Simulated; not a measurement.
# TiGa3, r2SCAN: a self-consistent calculation at fixed positions

Program: an electronic-structure code (development build), plane waves with its own PAW datasets. The cell is strained, with displaced atoms. It was generated, and needn't be a real material.

## Input

Lengths are in Å, energies in eV and positions fractional. Keys for the starting density, mixing and convergence are left out.

```yaml
crystal:
  lattice:
    - [-0.000603, 3.853354, -0.00108]
    - [3.852013, -0.000603, 0.000996]
    - [1.924558, 1.92762, -4.439722]
  atoms:
    - { symbol: Ti, position: [0.998555, 0.986493, 0.002862] }
    - { symbol: Ga, position: [0.512566, 0.502909, 0.995804] }
    - { symbol: Ga, position: [0.748049, 0.262322, 0.490758] }
    - { symbol: Ga, position: [0.244691, 0.743795, 0.501566] }
kpoints:
  mp_grid: { grid: [5, 5, 4], shift: [0.0, 0.0, 0.0] }
magnetization:
  spin_polarized: true
scf:
  occupations: { method: fermi_dirac }
hamiltonian:
  pseudopotentials: { kind: paw }
  xc: r2scan
basis:
  ecutwfc: 500
```

## Result

- Free energy: -13876.6746 eV per cell, -3469.1686 eV per atom (its zero depends on the PAW datasets)
- Energy extrapolated to zero smearing: -13876.6428 eV per cell
- Valence electrons: 51
- k-points at the start of the run: 51
- Spin: collinear, with every site's spin moment under 0.01 μB

Electrons near each atom are the smooth valence density's integral over a sphere (radii in Å: Ti 1.40, Ga 1.40). The spheres may overlap, only waves up to 11 Å⁻¹ are summed, and the values aren't ionic charges.

| Atom | Electrons |
|---|---|
| Ti 1 | 10.80 |
| Ga 2 | 12.11 |
| Ga 3 | 12.09 |
| Ga 4 | 12.09 |

Long-wave Fourier components of the smooth valence density, as its integral over the cell times exp(-iG·r), in electrons:

| h k l | d, Å | Re | Im |
|---|---|---|---|
| 0 0 1 | 4.440 | -1.48 | -0.41 |
| 1 0 1 | 3.536 | -1.19 | 0.47 |
| 0 1 0 | 3.534 | -2.85 | 0.91 |
| 1 0 0 | 3.534 | -1.43 | 0.86 |
| 0 1 1 | 3.533 | -1.20 | 0.48 |
| 1 -1 0 | 2.725 | -1.94 | -1.76 |
| 1 1 1 | 2.724 | -1.96 | -0.57 |
| 1 0 2 | 2.348 | -3.00 | -0.01 |
| 0 1 -1 | 2.348 | -0.69 | 0.88 |
| 1 0 -1 | 2.347 | -2.76 | 0.98 |
| 0 1 2 | 2.346 | -1.96 | 0.01 |
| 1 -1 1 | 2.323 | 28.7 | 0.23 |
| 1 1 2 | 2.322 | 28.8 | 0.78 |
| 1 1 0 | 2.322 | 28.7 | -0.17 |

This state isn't known to be the ground state.
